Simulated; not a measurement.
# Ba2MnTeO6, PBE +U: a self-consistent calculation at fixed positions

Program: an electronic-structure code (development build), plane waves with its own PAW datasets. The cell matches entry 4003663 of the Crystallography Open Database, at 0.961 times its volume per atom.

## Input

Lengths are in Å, energies in eV and positions fractional. Keys for the starting density, mixing and convergence are left out.

```yaml
crystal:
  lattice:
    - [0.0, 4.04849371, 4.04849371]
    - [4.04849371, 0.0, 4.04849371]
    - [4.04849371, 4.04849371, 0.0]
  atoms:
    - { symbol: Ba, position: [0.25, 0.25, 0.25] }
    - { symbol: Ba, position: [0.75, 0.75, 0.75] }
    - { symbol: Mn, position: [0.0, 0.0, 0.0] }
    - { symbol: Te, position: [0.5, 0.5, 0.5] }
    - { symbol: O, position: [0.73545, 0.26455, 0.26455] }
    - { symbol: O, position: [0.26455, 0.73545, 0.26455] }
    - { symbol: O, position: [0.26455, 0.73545, 0.73545] }
    - { symbol: O, position: [0.73545, 0.26455, 0.73545] }
    - { symbol: O, position: [0.26455, 0.26455, 0.73545] }
    - { symbol: O, position: [0.73545, 0.73545, 0.26455] }
kpoints:
  mp_grid: { grid: [4, 4, 4], shift: [0.0, 0.0, 0.0] }
magnetization:
  spin_polarized: true
scf:
  occupations: { method: fermi_dirac }
hamiltonian:
  pseudopotentials: { kind: paw }
  xc: pbe
  hubbard:
    projectors: all-electron-ortho-atomic
    sites: [{ species: Mn, l: d, u_eff: 4.48 }]
basis:
  ecutwfc: 420
```

## Result

- Free energy: -26186.1957 eV per cell, -2618.6196 eV per atom (its zero depends on the PAW datasets)
- Energy extrapolated to zero smearing: -26186.1956 eV per cell
- Valence electrons: 87
- k-points at the start of the run: 8
- Spin: collinear
- Total spin moment of the cell: about 5.0 μB

Electrons near each atom are the smooth valence density's integral over a sphere (radii in Å: Ba 1.40, Mn 1.40, Te 1.40, O 0.95). The spheres may overlap, only waves up to 11 Å⁻¹ are summed, and the values aren't ionic charges. The spin moments are the program's own, from other spheres that don't overlap.

| Atom | Electrons | Spin moment, μB |
|---|---|---|
| Ba 1 | 7.43 | 0.00 |
| Ba 2 | 7.43 | 0.00 |
| Mn 3 | 14.21 | 4.20 |
| Te 4 | 15.61 | 0.02 |
| O 5 | 5.78 | 0.03 |
| O 6 | 5.78 | 0.03 |
| O 7 | 5.78 | 0.03 |
| O 8 | 5.78 | 0.03 |
| O 9 | 5.78 | 0.03 |
| O 10 | 5.78 | 0.03 |

Eigenvalues of the Hubbard occupation matrices (spin up; spin down):

- Mn 3 3d: 0.98 0.98 1.00 1.00 1.00; 0.04 0.04 0.04 0.08 0.08

Long-wave Fourier components of the smooth valence density, as its integral over the cell times exp(-iG·r), in electrons:

| h k l | d, Å | Re | Im |
|---|---|---|---|
| 0 0 1 | 4.675 | -2.65 | 0.00 |
| 0 1 0 | 4.675 | -2.65 | 0.00 |
| 1 0 0 | 4.675 | -2.65 | 0.00 |
| 1 1 1 | 4.675 | -2.65 | 0.00 |
| 0 1 1 | 4.048 | 23.0 | 0.00 |
| 1 0 1 | 4.048 | 23.0 | 0.00 |
| 1 1 0 | 4.048 | 23.0 | 0.00 |
| 0 1 -1 | 2.863 | 16.5 | 0.00 |
| 1 0 -1 | 2.863 | 16.5 | 0.00 |
| 1 1 2 | 2.863 | 16.5 | 0.00 |
| 1 2 1 | 2.863 | 16.5 | 0.00 |
| 1 -1 0 | 2.863 | 16.5 | 0.00 |
| 2 1 1 | 2.863 | 16.5 | 0.00 |
| 0 1 2 | 2.441 | 2.13 | 0.00 |

This state isn't known to be the ground state.
